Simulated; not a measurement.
# Bi4P2S7Au2, PBE: a self-consistent calculation at fixed positions

Program: an electronic-structure code (development build), plane waves with its own PAW datasets. The cell is a crystal's, with a point defect. It was generated, and needn't be a real material.

## Input

Lengths are in Å, energies in eV and positions fractional. Keys for the starting density, mixing and convergence are left out.

```yaml
crystal:
  lattice:
    - [6.202417, -0.031381, -0.12014]
    - [-0.032492, 6.37245, -0.068887]
    - [-0.596943, -0.094362, 9.112751]
  atoms:
    - { symbol: Bi, position: [0.485206, 0.239828, 0.818629] }
    - { symbol: Bi, position: [0.561113, 0.77167, 0.142982] }
    - { symbol: P, position: [0.252555, 0.243902, 0.293757] }
    - { symbol: P, position: [0.75706, 0.718813, 0.706722] }
    - { symbol: S, position: [0.683967, 0.775513, 0.527687] }
    - { symbol: S, position: [0.93413, 0.009096, 0.731455] }
    - { symbol: S, position: [0.093767, 0.484456, 0.256189] }
    - { symbol: S, position: [0.082654, 0.96731, 0.225702] }
    - { symbol: S, position: [0.891295, 0.481228, 0.744175] }
    - { symbol: Au, position: [0.003223, 0.499395, 0.010741] }
    - { symbol: Au, position: [0.051033, 0.99615, 0.987412] }
    - { symbol: Bi, position: [0.831463, 0.241022, 0.484935] }
    - { symbol: Bi, position: [0.222746, 0.724587, 0.529916] }
    - { symbol: S, position: [0.520216, 0.278219, 0.164025] }
    - { symbol: S, position: [0.490133, 0.777435, 0.85234] }
kpoints:
  mp_grid: { grid: [3, 3, 2], shift: [0.0, 0.5, 0.5] }
magnetization:
  spin_polarized: false
scf:
  occupations: { method: fermi_dirac, width: 0.0463 }
hamiltonian:
  pseudopotentials: { kind: paw }
  xc: pbe
total_charge: -2
basis:
  ecutwfc: 420
```

## Result

- Free energy: -83684.6122 eV per cell, -5578.9741 eV per atom (its zero depends on the PAW datasets)
- Energy extrapolated to zero smearing: -83684.5886 eV per cell
- Valence electrons: 152
- k-points at the start of the run: 9
- Spin: not polarised

Electrons near each atom are the smooth valence density's integral over a sphere (radii in Å: Bi 1.40, P 1.39, S 1.32, Au 1.40). The spheres may overlap, only waves up to 11 Å⁻¹ are summed, and the values aren't ionic charges.

| Atom | Electrons |
|---|---|
| Bi 1 | 12.71 |
| Bi 2 | 12.74 |
| P 3 | 5.51 |
| P 4 | 6.69 |
| S 5 | 5.98 |
| S 6 | 5.54 |
| S 7 | 5.89 |
| S 8 | 5.66 |
| S 9 | 5.94 |
| Au 10 | 17.93 |
| Au 11 | 18.05 |
| Bi 12 | 12.75 |
| Bi 13 | 12.75 |
| S 14 | 5.33 |
| S 15 | 5.33 |

Long-wave Fourier components of the smooth valence density, as its integral over the cell times exp(-iG·r), in electrons:

| h k l | d, Å | Re | Im |
|---|---|---|---|
| 0 0 1 | 9.098 | 20.9 | 3.86 |
| 0 1 0 | 6.371 | 1.35 | 4.52 |
| 1 0 0 | 6.181 | 21.8 | 1.08 |
| 1 0 -1 | 5.327 | 16.6 | -4.25 |
| 0 1 -1 | 5.273 | -0.33 | -2.95 |
| 0 1 1 | 5.166 | 5.20 | 1.34 |
| 1 0 1 | 4.922 | 0.54 | -8.20 |
| 0 0 2 | 4.549 | 20.8 | -7.39 |
| 1 -1 0 | 4.463 | -8.94 | 1.32 |
| 1 1 0 | 4.410 | 4.21 | -6.48 |
| 1 1 -1 | 4.092 | -9.03 | -7.94 |
| 1 -1 -1 | 4.082 | 2.43 | -9.21 |
| 1 -1 1 | 3.936 | 26.1 | -10.6 |
| 1 1 1 | 3.856 | -24.5 | 0.52 |

This state isn't known to be the ground state.
